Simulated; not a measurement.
# Pb2Ba6O2, r2SCAN: a self-consistent calculation at fixed positions

Program: an electronic-structure code (development build), plane waves with its own PAW datasets. The cell is strained, with displaced atoms. It was generated, and needn't be a real material.

## Input

Lengths are in Å, energies in eV and positions fractional. Keys for the starting density, mixing and convergence are left out.

```yaml
crystal:
  lattice:
    - [10.952629, -0.007949, -0.08651]
    - [-0.003975, 5.437038, -0.018553]
    - [-0.043255, -0.018553, 5.471181]
  atoms:
    - { symbol: Pb, position: [0.010831, 0.992583, 0.009583] }
    - { symbol: Pb, position: [0.493752, 0.008521, 0.018918] }
    - { symbol: Ba, position: [0.991087, 0.514294, 0.47836] }
    - { symbol: Ba, position: [0.507084, 0.520166, 0.514628] }
    - { symbol: Ba, position: [0.25334, 0.005861, 0.475585] }
    - { symbol: Ba, position: [0.740724, 0.011225, 0.491338] }
    - { symbol: Ba, position: [0.250735, 0.488247, 0.995222] }
    - { symbol: Ba, position: [0.746428, 0.50816, 0.00513] }
    - { symbol: O, position: [0.255007, 0.473186, 0.489681] }
    - { symbol: O, position: [0.762328, 0.511657, 0.500582] }
kpoints:
  mp_grid: { grid: [2, 4, 4], shift: [0.5, 0.5, 0.0] }
magnetization:
  spin_polarized: false
scf:
  occupations: { method: fermi_dirac }
  lower_state_search: "off"
hamiltonian:
  pseudopotentials: { kind: paw }
  xc: r2scan
basis:
  ecutwfc: 500
```

## Result

- Free energy: -60776.2134 eV per cell, -6077.6213 eV per atom (its zero depends on the PAW datasets)
- Energy extrapolated to zero smearing: -60776.1987 eV per cell
- Valence electrons: 100
- k-points at the start of the run: 16
- Spin: not polarised

Electrons near each atom are the smooth valence density's integral over a sphere (radii in Å: Pb 1.40, Ba 1.40, O 0.95). The spheres may overlap, only waves up to 11 Å⁻¹ are summed, and the values aren't ionic charges.

| Atom | Electrons |
|---|---|
| Pb 1 | 12.10 |
| Pb 2 | 12.12 |
| Ba 3 | 7.40 |
| Ba 4 | 7.38 |
| Ba 5 | 7.40 |
| Ba 6 | 7.39 |
| Ba 7 | 7.38 |
| Ba 8 | 7.39 |
| O 9 | 5.63 |
| O 10 | 5.66 |

Long-wave Fourier components of the smooth valence density, as its integral over the cell times exp(-iG·r), in electrons:

| h k l | d, Å | Re | Im |
|---|---|---|---|
| 1 0 0 | 10.952 | -0.68 | -0.58 |
| 2 0 0 | 5.476 | -1.87 | 0.00 |
| 0 0 1 | 5.471 | -1.70 | -4.16 |
| 0 1 0 | 5.437 | -1.64 | -0.05 |
| 1 0 -1 | 4.925 | 0.82 | -1.09 |
| 1 -1 0 | 4.873 | 1.35 | -2.80 |
| 1 1 0 | 4.867 | -2.64 | -0.88 |
| 1 0 1 | 4.863 | -0.57 | -2.51 |
| 2 0 -1 | 3.901 | 19.2 | -1.07 |
| 0 1 -1 | 3.870 | 19.4 | 1.97 |
| 2 -1 0 | 3.861 | 19.3 | -4.13 |
| 2 1 0 | 3.855 | 19.4 | 0.14 |
| 0 1 1 | 3.843 | 19.2 | -2.34 |
| 2 0 1 | 3.840 | 19.4 | -2.16 |

This state isn't known to be the ground state.
